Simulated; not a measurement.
# Sr2Ag2C2, Hartree-Fock: a self-consistent calculation at fixed positions

Program: an electronic-structure code (development build), plane waves with its own PAW datasets. The cell is a known structure type with other elements put in, at an estimated volume. It was generated, and needn't be a real material.

## Input

Lengths are in Å, energies in eV and positions fractional. Keys for the starting density, mixing and convergence are left out.

```yaml
crystal:
  lattice:
    - [4.245255, 0.0, 0.0]
    - [-2.122628, 3.6765, 0.0]
    - [0.0, 0.0, 7.771564]
  atoms:
    - { symbol: Sr, position: [0.0, 0.0, 0.0] }
    - { symbol: Sr, position: [0.0, 0.0, 0.5] }
    - { symbol: Ag, position: [0.3333, 0.6667, 0.75] }
    - { symbol: Ag, position: [0.6666, 0.3333, 0.25] }
    - { symbol: C, position: [0.3333, 0.6667, 0.25] }
    - { symbol: C, position: [0.6666, 0.3333, 0.75] }
kpoints:
  mp_grid: { grid: [3, 3, 2], shift: [0, 0, 0] }
magnetization:
  spin_polarized: false
scf:
  occupations: { method: fermi_dirac }
hamiltonian:
  pseudopotentials: { kind: paw }
  xc: hf
basis:
  ecutwfc: 420
```

## Result

The hybrid ran on the mesh above. Its free energy and density were then corrected to a 5×5×3 mesh, by adding the change that a PBE run showed between the two meshes.

- Free energy: -22553.9403 eV per cell, -3758.9901 eV per atom (its zero depends on the PAW datasets)
- Valence electrons: 66
- k-points at the start of the run: 8
- Spin: not polarised

Electrons near each atom are the smooth valence density's integral over a sphere (radii in Å: Sr 1.40, Ag 1.40, C 1.06). The spheres may overlap, only waves up to 11 Å⁻¹ are summed, and the values aren't ionic charges.

| Atom | Electrons |
|---|---|
| Sr 1 | 7.99 |
| Sr 2 | 7.99 |
| Ag 3 | 18.20 |
| Ag 4 | 18.20 |
| C 5 | 3.28 |
| C 6 | 3.28 |

Long-wave Fourier components of the smooth valence density, as its integral over the cell times exp(-iG·r), in electrons:

| h k l | d, Å | Re | Im |
|---|---|---|---|
| 0 0 2 | 3.886 | -23.7 | 0.00 |
| 0 1 0 | 3.676 | -5.93 | 0.00 |
| 1 -1 0 | 3.676 | -5.94 | -0.01 |
| 1 0 0 | 3.676 | -5.94 | -0.01 |
| 0 1 1 | 3.323 | -19.0 | 0.00 |
| 0 1 -1 | 3.323 | 19.0 | 0.00 |
| 1 -1 1 | 3.323 | -19.0 | -0.01 |
| 1 -1 -1 | 3.323 | 19.0 | 0.01 |
| 1 0 1 | 3.323 | 19.0 | 0.01 |
| 1 0 -1 | 3.323 | -19.0 | -0.01 |
| 0 1 2 | 2.671 | 21.5 | 0.00 |
| 0 1 -2 | 2.671 | 21.5 | 0.00 |
| 1 0 2 | 2.671 | 21.5 | 0.00 |
| 1 0 -2 | 2.671 | 21.5 | 0.00 |

This state isn't known to be the ground state.
